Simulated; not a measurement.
# Nb2S8Ag2Rb4, PBE: a self-consistent calculation at fixed positions

Program: an electronic-structure code (development build), plane waves with its own PAW datasets. The cell is a slab in vacuum. It was generated, and needn't be a real material.

## Input

Lengths are in Å, energies in eV and positions fractional. Keys for the starting density, mixing and convergence are left out.

```yaml
crystal:
  lattice:
    - [14.51315, 0.0, 0.0]
    - [-1.800015, -7.077323, 0.0]
    - [0.0, 0.0, 18.89099582]
  atoms:
    - { symbol: Nb, position: [0.775805, 0.229964, 0.40975026] }
    - { symbol: Nb, position: [0.330058, 0.672021, 0.4722088] }
    - { symbol: S, position: [0.725161, 0.964874, 0.47771394] }
    - { symbol: S, position: [0.673593, 0.416329, 0.41956524] }
    - { symbol: S, position: [0.922617, 0.393175, 0.44554741] }
    - { symbol: S, position: [0.002376, 0.908786, 0.52883356] }
    - { symbol: S, position: [0.378731, 0.935711, 0.4043863] }
    - { symbol: S, position: [0.433794, 0.480415, 0.45800633] }
    - { symbol: S, position: [0.186517, 0.504899, 0.43306653] }
    - { symbol: S, position: [0.320343, 0.766477, 0.58411871] }
    - { symbol: Ag, position: [0.882986, 0.118694, 0.5260108] }
    - { symbol: Ag, position: [0.435251, 0.560967, 0.58638069] }
    - { symbol: Rb, position: [0.789434, 0.580475, 0.57404804] }
    - { symbol: Rb, position: [0.082134, 0.54987, 0.5956137] }
    - { symbol: Rb, position: [0.532629, 0.100736, 0.53684931] }
    - { symbol: Rb, position: [0.236166, 0.123062, 0.51642013] }
kpoints:
  mp_grid: { grid: [2, 3, 1], shift: [0.0, 0.5, 0.0] }
magnetization:
  spin_polarized: false
scf:
  occupations: { method: fermi_dirac }
hamiltonian:
  pseudopotentials: { kind: paw }
  xc: pbe
basis:
  ecutwfc: 420
```

## Result

- Free energy: -44579.9493 eV per cell, -2786.2468 eV per atom (its zero depends on the PAW datasets)
- Energy extrapolated to zero smearing: -44579.8412 eV per cell
- Valence electrons: 148
- k-points at the start of the run: 4
- Spin: not polarised

Electrons near each atom are the smooth valence density's integral over a sphere (radii in Å: Nb 1.40, S 1.32, Ag 1.40, Rb 1.40). The spheres may overlap, only waves up to 11 Å⁻¹ are summed, and the values aren't ionic charges.

| Atom | Electrons |
|---|---|
| Nb 1 | 11.50 |
| Nb 2 | 11.74 |
| S 3 | 5.37 |
| S 4 | 5.30 |
| S 5 | 5.33 |
| S 6 | 5.10 |
| S 7 | 5.30 |
| S 8 | 5.32 |
| S 9 | 5.31 |
| S 10 | 5.47 |
| Ag 11 | 18.07 |
| Ag 12 | 18.00 |
| Rb 13 | 7.43 |
| Rb 14 | 7.44 |
| Rb 15 | 7.45 |
| Rb 16 | 7.45 |

Long-wave Fourier components of the smooth valence density, as its integral over the cell times exp(-iG·r), in electrons:

| h k l | d, Å | Re | Im |
|---|---|---|---|
| 0 0 1 | 18.891 | -134 | 6.06 |
| 1 0 0 | 14.065 | -7.72 | -0.10 |
| 1 0 1 | 11.282 | 13.0 | -1.16 |
| 1 0 -1 | 11.282 | -1.43 | 0.59 |
| 0 0 2 | 9.445 | 96.6 | -10.6 |
| 1 0 2 | 7.841 | -11.4 | 2.48 |
| 1 0 -2 | 7.841 | 10.0 | -0.27 |
| 0 1 0 | 7.077 | -13.4 | -4.85 |
| 1 -1 0 | 7.059 | -17.1 | 32.8 |
| 2 0 0 | 7.033 | -8.84 | 43.8 |
| 0 1 1 | 6.628 | -1.96 | -0.57 |
| 0 1 -1 | 6.628 | 20.3 | 11.4 |
| 1 -1 1 | 6.613 | 10.7 | -19.2 |
| 1 -1 -1 | 6.613 | 16.8 | -42.1 |

This state isn't known to be the ground state.
